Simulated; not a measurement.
# In4Au4, r2SCAN: a self-consistent calculation at fixed positions

Program: an electronic-structure code (development build), plane waves with its own PAW datasets. The cell is a slab in vacuum. It was generated, and needn't be a real material.

## Input

Lengths are in Å, energies in eV and positions fractional. Keys for the starting density, mixing and convergence are left out.

```yaml
crystal:
  lattice:
    - [4.148976, 0.0, 0.0]
    - [2.159961, 5.567735, 0.0]
    - [0.0, 0.0, 23.46087251]
  atoms:
    - { symbol: In, position: [0.399668, 0.200757, 0.36764704] }
    - { symbol: In, position: [0.392398, 0.197003, 0.54463945] }
    - { symbol: In, position: [0.592762, 0.799567, 0.45927703] }
    - { symbol: In, position: [0.579971, 0.8078, 0.63512212] }
    - { symbol: Au, position: [0.127245, 0.729206, 0.36230537] }
    - { symbol: Au, position: [0.119279, 0.711356, 0.54352803] }
    - { symbol: Au, position: [0.845823, 0.280408, 0.46038418] }
    - { symbol: Au, position: [0.85601, 0.298664, 0.63769463] }
kpoints:
  mp_grid: { grid: [5, 3, 1], shift: [0.5, 0.0, 0.0] }
magnetization:
  spin_polarized: false
scf:
  occupations: { method: gaussian, width: 0.194 }
  lower_state_search: "off"
hamiltonian:
  pseudopotentials: { kind: paw }
  xc: r2scan
efield:
  axis: 3
  dipole_correction: true
  amplitude: -0.001
basis:
  ecutwfc: 500
```

## Result

- Free energy: -75099.5603 eV per cell, -9387.4450 eV per atom (its zero depends on the PAW datasets)
- Energy extrapolated to zero smearing: -75099.5336 eV per cell
- Valence electrons: 128
- k-points at the start of the run: 8
- Spin: not polarised

Electrons near each atom are the smooth valence density's integral over a sphere (radii in Å: In 1.40, Au 1.40). The spheres may overlap, only waves up to 11 Å⁻¹ are summed, and the values aren't ionic charges.

| Atom | Electrons |
|---|---|
| In 1 | 11.26 |
| In 2 | 11.37 |
| In 3 | 11.35 |
| In 4 | 11.28 |
| Au 5 | 17.70 |
| Au 6 | 17.80 |
| Au 7 | 17.80 |
| Au 8 | 17.71 |

Long-wave Fourier components of the smooth valence density, as its integral over the cell times exp(-iG·r), in electrons:

| h k l | d, Å | Re | Im |
|---|---|---|---|
| 0 0 1 | 23.461 | -103 | 0.90 |
| 0 0 2 | 11.730 | 44.6 | -1.26 |
| 0 0 3 | 7.820 | 8.01 | 1.02 |
| 0 0 4 | 5.865 | -25.8 | -0.59 |
| 0 1 0 | 5.568 | -0.32 | 0.33 |
| 0 1 1 | 5.417 | 6.57 | -1.84 |
| 0 1 -1 | 5.417 | -6.24 | 1.83 |
| 0 1 2 | 5.030 | -5.68 | 1.83 |
| 0 1 -2 | 5.030 | 5.86 | -3.11 |
| 0 0 5 | 4.692 | 8.93 | 0.35 |
| 0 1 3 | 4.536 | -3.00 | -0.61 |
| 0 1 -3 | 4.536 | 2.83 | 2.59 |
| 0 1 4 | 4.038 | 13.5 | -0.71 |
| 0 1 -4 | 4.038 | -14.2 | -0.72 |

This state isn't known to be the ground state.
